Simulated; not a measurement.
# Rh3Pa, a composed functional: a self-consistent calculation at fixed positions

Program: an electronic-structure code (development build), plane waves with its own PAW datasets. The cell is strained, with displaced atoms. It was generated, and needn't be a real material.

## Input

Lengths are in Å, energies in eV and positions fractional. Keys for the starting density, mixing and convergence are left out.

```yaml
crystal:
  lattice:
    - [3.919698, 0.016106, 0.023191]
    - [0.016106, 4.017107, 0.065279]
    - [0.023191, 0.065279, 4.023177]
  atoms:
    - { symbol: Rh, position: [0.977886, 0.515125, 0.485398], spin: 1.0 }
    - { symbol: Rh, position: [0.519082, 0.997061, 0.52781], spin: 1.0 }
    - { symbol: Rh, position: [0.505834, 0.545056, 0.01476], spin: 1.0 }
    - { symbol: Pa, position: [0.023709, 0.038165, 0.986844] }
kpoints:
  mp_grid: { grid: [5, 5, 5], shift: [0, 0, 0] }
magnetization:
  spin_polarized: true
scf:
  occupations: { method: fermi_dirac }
hamiltonian:
  pseudopotentials: { kind: paw }
  xc: { preset: r2scan0, exx: 0.295 }
basis:
  ecutwfc: 500
```

## Result

- Free energy: -32896.4460 eV per cell, -8224.1115 eV per atom (its zero depends on the PAW datasets)
- Energy extrapolated to zero smearing: -32896.4422 eV per cell
- Valence electrons: 64
- k-points at the start of the run: 63
- Spin: collinear
- Total spin moment of the cell: about 1.1 μB

Electrons near each atom are the smooth valence density's integral over a sphere (radii in Å: Rh 1.40, Pa 1.40). The spheres may overlap, only waves up to 11 Å⁻¹ are summed, and the values aren't ionic charges. The spin moments are the program's own, from other spheres that don't overlap.

| Atom | Electrons | Spin moment, μB |
|---|---|---|
| Rh 1 | 16.59 | 0.61 |
| Rh 2 | 16.64 | 0.56 |
| Rh 3 | 16.63 | 0.58 |
| Pa 4 | 9.87 | -0.26 |

Long-wave Fourier components of the smooth valence density, as its integral over the cell times exp(-iG·r), in electrons:

| h k l | d, Å | Re | Im |
|---|---|---|---|
| 0 0 1 | 4.021 | -5.85 | 0.47 |
| 0 1 0 | 4.015 | -5.66 | 3.44 |
| 1 0 0 | 3.919 | -6.16 | 2.77 |
| 0 1 1 | 2.889 | -5.36 | 4.81 |
| 1 0 1 | 2.823 | -6.25 | -4.26 |
| 1 1 0 | 2.816 | -6.91 | -4.14 |
| 0 1 -1 | 2.796 | -6.16 | -3.17 |
| 1 -1 0 | 2.794 | -6.12 | 1.89 |
| 1 0 -1 | 2.791 | -6.24 | -1.38 |
| 1 1 1 | 2.341 | 26.2 | -5.23 |
| 1 -1 -1 | 2.310 | 26.3 | 4.19 |
| 1 -1 1 | 2.279 | 25.4 | 1.72 |
| 1 1 -1 | 2.274 | 25.8 | -2.64 |
| 0 0 2 | 2.011 | 21.0 | -2.08 |

This state isn't known to be the ground state.
